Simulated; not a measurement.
# I6Ni2, PBE with spin-orbit coupling: a self-consistent calculation at fixed positions

Program: an electronic-structure code (development build), plane waves with its own PAW datasets. The cell is a known structure type with other elements put in, at an estimated volume. It was generated, and needn't be a real material.

## Input

Lengths are in Å, energies in eV and positions fractional. Keys for the starting density, mixing and convergence are left out.

```yaml
crystal:
  lattice:
    - [7.01742616, 0.0, 0.0]
    - [-3.50871357, 6.07727224, 0.0]
    - [0.0, 0.0, 6.39700463]
  atoms:
    - { symbol: I, position: [0.31705, 0.0, 0.25] }
    - { symbol: I, position: [0.31705, 0.31705, 0.75] }
    - { symbol: I, position: [0.0, 0.31705, 0.25] }
    - { symbol: I, position: [0.68295, 0.0, 0.75] }
    - { symbol: I, position: [0.68295, 0.68295, 0.25] }
    - { symbol: I, position: [0.0, 0.68295, 0.75] }
    - { symbol: Ni, position: [0.0, 0.0, 0.0], spin: 2, spin_axis: [0.0, 0.0, 1.0] }
    - { symbol: Ni, position: [0.0, 0.0, 0.5], spin: -2, spin_axis: [0.0, 0.0, 1.0] }
kpoints:
  mp_grid: { grid: [3, 3, 3], shift: [0.0, 0.0, 0.5] }
magnetization:
  noncollinear: true
  spin_orbit: true
scf:
  occupations: { method: cold, width: 0.0488 }
hamiltonian:
  pseudopotentials: { kind: paw_fr }
  xc: pbe
basis:
  ecutwfc: 420
```

## Result

- Free energy: -56776.1461 eV per cell, -7097.0183 eV per atom (its zero depends on the PAW datasets)
- Energy extrapolated to zero smearing: -56776.1469 eV per cell
- Valence electrons: 138
- k-points at the start of the run: 6
- Spin: spinor wavefunctions
- Total spin moment of the cell: about (0.0, 0.0, 0.0) μB

Electrons near each atom are the smooth valence density's integral over a sphere (radii in Å: I 1.40, Ni 1.38). The spheres may overlap, only waves up to 11 Å⁻¹ are summed, and the values aren't ionic charges. The spin moments are the program's own, under a smooth weight round each atom that overlaps its neighbours', so an atom can show some of a neighbour's spin and they needn't add up to the total.

| Atom | Electrons | Spin moment (x, y, z), μB |
|---|---|---|
| I 1 | 15.00 | 0.00, 0.00, 0.00 |
| I 2 | 15.00 | 0.00, 0.00, 0.00 |
| I 3 | 15.00 | 0.00, 0.00, 0.00 |
| I 4 | 15.00 | 0.00, 0.00, 0.00 |
| I 5 | 15.00 | 0.00, 0.00, 0.00 |
| I 6 | 15.00 | 0.00, 0.00, 0.00 |
| Ni 7 | 17.30 | 0.00, 0.00, 0.74 |
| Ni 8 | 17.30 | 0.00, 0.00, -0.74 |

Long-wave Fourier components of the smooth valence density, as its integral over the cell times exp(-iG·r), in electrons:

| h k l | d, Å | Re | Im |
|---|---|---|---|
| 0 1 0 | 6.077 | 38.5 | 0.00 |
| 1 0 0 | 6.077 | 38.5 | 0.00 |
| 1 -1 0 | 6.077 | 38.5 | 0.00 |
| 1 1 0 | 3.509 | -4.81 | 0.00 |
| 1 -2 0 | 3.509 | -4.81 | 0.00 |
| 2 -1 0 | 3.509 | -4.81 | 0.00 |
| 0 0 2 | 3.199 | -36.0 | 0.00 |
| 1 1 1 | 3.076 | -52.9 | 0.00 |
| 1 1 -1 | 3.076 | 52.9 | 0.00 |
| 1 -2 1 | 3.076 | -52.9 | 0.00 |
| 1 -2 -1 | 3.076 | 52.9 | 0.00 |
| 2 -1 1 | 3.076 | 52.9 | 0.00 |
| 2 -1 -1 | 3.076 | -52.9 | 0.00 |
| 0 2 0 | 3.039 | 20.1 | 0.00 |

This state isn't known to be the ground state.
